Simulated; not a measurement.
# GeO3, HSE06: a self-consistent calculation at fixed positions

Program: an electronic-structure code (development build), plane waves with its own PAW datasets. The system is an isolated atom, molecule or cluster in a periodic box.

## Input

Lengths are in Å, energies in eV and positions fractional. Keys for the starting density, mixing and convergence are left out.

```yaml
crystal:
  lattice:
    - [13.763762, 0.0, 0.0]
    - [0.0, 14.414324, 0.0]
    - [0.0, 0.0, 14.290401]
  atoms:
    - { symbol: Ge, position: [0.525335582, 0.520839329, 0.514585099] }
    - { symbol: O, position: [0.431606745, 0.572231705, 0.584299124] }
    - { symbol: O, position: [0.566762758, 0.587872999, 0.415700876] }
    - { symbol: O, position: [0.568393255, 0.412127001, 0.535611473] }
kpoints:
  mp_grid: { grid: [1, 1, 1], shift: [0, 0, 0] }
magnetization:
  spin_polarized: false
scf:
  occupations: { method: methfessel_paxton, width: 0.0462 }
hamiltonian:
  pseudopotentials: { kind: paw }
  xc: hse06
basis:
  ecutwfc: 420
```

## Result

- Free energy: -5986.7490 eV per cell, -1496.6872 eV per atom (its zero depends on the PAW datasets)
- Valence electrons: 32
- k-points at the start of the run: 1
- Spin: not polarised

Electrons near each atom are the smooth valence density's integral over a sphere (radii in Å: Ge 1.40, O 0.95). The spheres may overlap, only waves up to 11 Å⁻¹ are summed, and the values aren't ionic charges.

| Atom | Electrons |
|---|---|
| Ge 1 | 14.12 |
| O 2 | 5.40 |
| O 3 | 5.39 |
| O 4 | 5.50 |

Long-wave Fourier components of the smooth valence density, as its integral over the cell times exp(-iG·r), in electrons:

| h k l | d, Å | Re | Im |
|---|---|---|---|
| 0 1 0 | 14.414 | -28.8 | 4.37 |
| 0 0 1 | 14.290 | -29.5 | 2.56 |
| 1 0 0 | 13.764 | -29.6 | 4.56 |
| 0 1 1 | 10.148 | 27.6 | -6.01 |
| 0 1 -1 | 10.148 | 25.9 | -1.11 |
| 1 1 0 | 9.954 | 27.6 | -8.02 |
| 1 -1 0 | 9.954 | 25.9 | 0.06 |
| 1 0 1 | 9.913 | 29.2 | -6.78 |
| 1 0 -1 | 9.913 | 25.6 | -2.06 |
| 1 1 1 | 8.168 | -28.0 | 10.9 |
| 1 1 -1 | 8.168 | -23.4 | 3.45 |
| 1 -1 1 | 8.168 | -24.8 | 1.35 |
| 1 -1 -1 | 8.168 | -23.2 | -0.23 |
| 0 2 0 | 7.207 | 20.7 | -7.75 |

This state isn't known to be the ground state.
